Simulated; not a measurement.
# Tb2Ge4Co4, PBE +U: a self-consistent calculation at fixed positions

Program: an electronic-structure code (development build), plane waves with its own PAW datasets. The cell matches entry 1006160 of the Crystallography Open Database, at 1.025 times its volume per atom.

## Input

Lengths are in Å, energies in eV and positions fractional. Keys for the starting density, mixing and convergence are left out.

```yaml
crystal:
  lattice:
    - [-2.00608437, 2.00608437, 5.09159236]
    - [4.01216873, -4.01216873, 10.18318473]
    - [2.00608437, 2.00608437, -5.09159236]
  atoms:
    - { symbol: Tb, position: [0.0, 0.0, 0.0], spin: 6.0 }
    - { symbol: Tb, position: [0.0, 0.5, 0.0], spin: -6.0 }
    - { symbol: Ge, position: [0.3725, 0.18625, 0.0] }
    - { symbol: Ge, position: [0.3725, 0.68625, 0.0] }
    - { symbol: Ge, position: [0.6275, 0.31375, 0.0] }
    - { symbol: Ge, position: [0.6275, 0.81375, 0.0] }
    - { symbol: Co, position: [0.75, 0.125, 0.5], spin: 3.0 }
    - { symbol: Co, position: [0.75, 0.625, 0.5], spin: -3.0 }
    - { symbol: Co, position: [0.25, 0.375, 0.5], spin: 3.0 }
    - { symbol: Co, position: [0.25, 0.875, 0.5], spin: -3.0 }
kpoints:
  mp_grid: { grid: [5, 3, 6], shift: [0.0, 0.5, 0.0] }
magnetization:
  spin_polarized: true
scf:
  occupations: { method: fermi_dirac }
hamiltonian:
  pseudopotentials: { kind: paw }
  xc: pbe
  hubbard:
    projectors: all-electron-ortho-atomic
    sites: [{ species: Tb, l: f, u_eff: 3.84 }]
basis:
  ecutwfc: 420
```

## Result

- Free energy: -57577.3538 eV per cell, -5757.7354 eV per atom (its zero depends on the PAW datasets)
- Energy extrapolated to zero smearing: -57577.2313 eV per cell
- Valence electrons: 162
- k-points at the start of the run: 46
- Spin: collinear
- Total spin moment of the cell: about 0.0 μB

Electrons near each atom are the smooth valence density's integral over a sphere (radii in Å: Tb 1.40, Ge 1.40, Co 1.39). The spheres may overlap, only waves up to 11 Å⁻¹ are summed, and the values aren't ionic charges. The spin moments are the program's own, from other spheres that don't overlap.

| Atom | Electrons | Spin moment, μB |
|---|---|---|
| Tb 1 | 16.68 | 6.06 |
| Tb 2 | 16.68 | -6.06 |
| Ge 3 | 13.35 | 0.00 |
| Ge 4 | 13.35 | 0.00 |
| Ge 5 | 13.35 | 0.00 |
| Ge 6 | 13.35 | 0.00 |
| Co 7 | 16.81 | -0.01 |
| Co 8 | 16.81 | 0.01 |
| Co 9 | 16.81 | 0.01 |
| Co 10 | 16.81 | -0.01 |

Long-wave Fourier components of the smooth valence density, as its integral over the cell times exp(-iG·r), in electrons:

| h k l | d, Å | Re | Im |
|---|---|---|---|
| 1 2 -1 | 5.092 | -31.5 | 0.00 |
| 0 2 -1 | 3.733 | -3.47 | 0.00 |
| 1 0 0 | 3.733 | -3.47 | 0.00 |
| 0 2 0 | 3.733 | -3.47 | 0.00 |
| 1 0 -1 | 3.733 | -3.47 | 0.00 |
| 0 0 1 | 2.837 | 10.2 | 0.00 |
| 1 -2 0 | 2.837 | 10.2 | 0.00 |
| 1 4 -2 | 2.591 | 46.4 | 0.00 |
| 2 2 -1 | 2.591 | 46.4 | 0.00 |
| 1 4 -1 | 2.591 | 46.3 | 0.00 |
| 2 2 -2 | 2.591 | 46.3 | 0.00 |
| 2 4 -2 | 2.546 | 30.5 | 0.00 |
| 1 2 0 | 2.478 | 63.3 | 0.00 |
| 0 4 -1 | 2.478 | 63.3 | 0.00 |

This state isn't known to be the ground state. An open f shell has many self-consistent states, and a run often ends in a higher one.
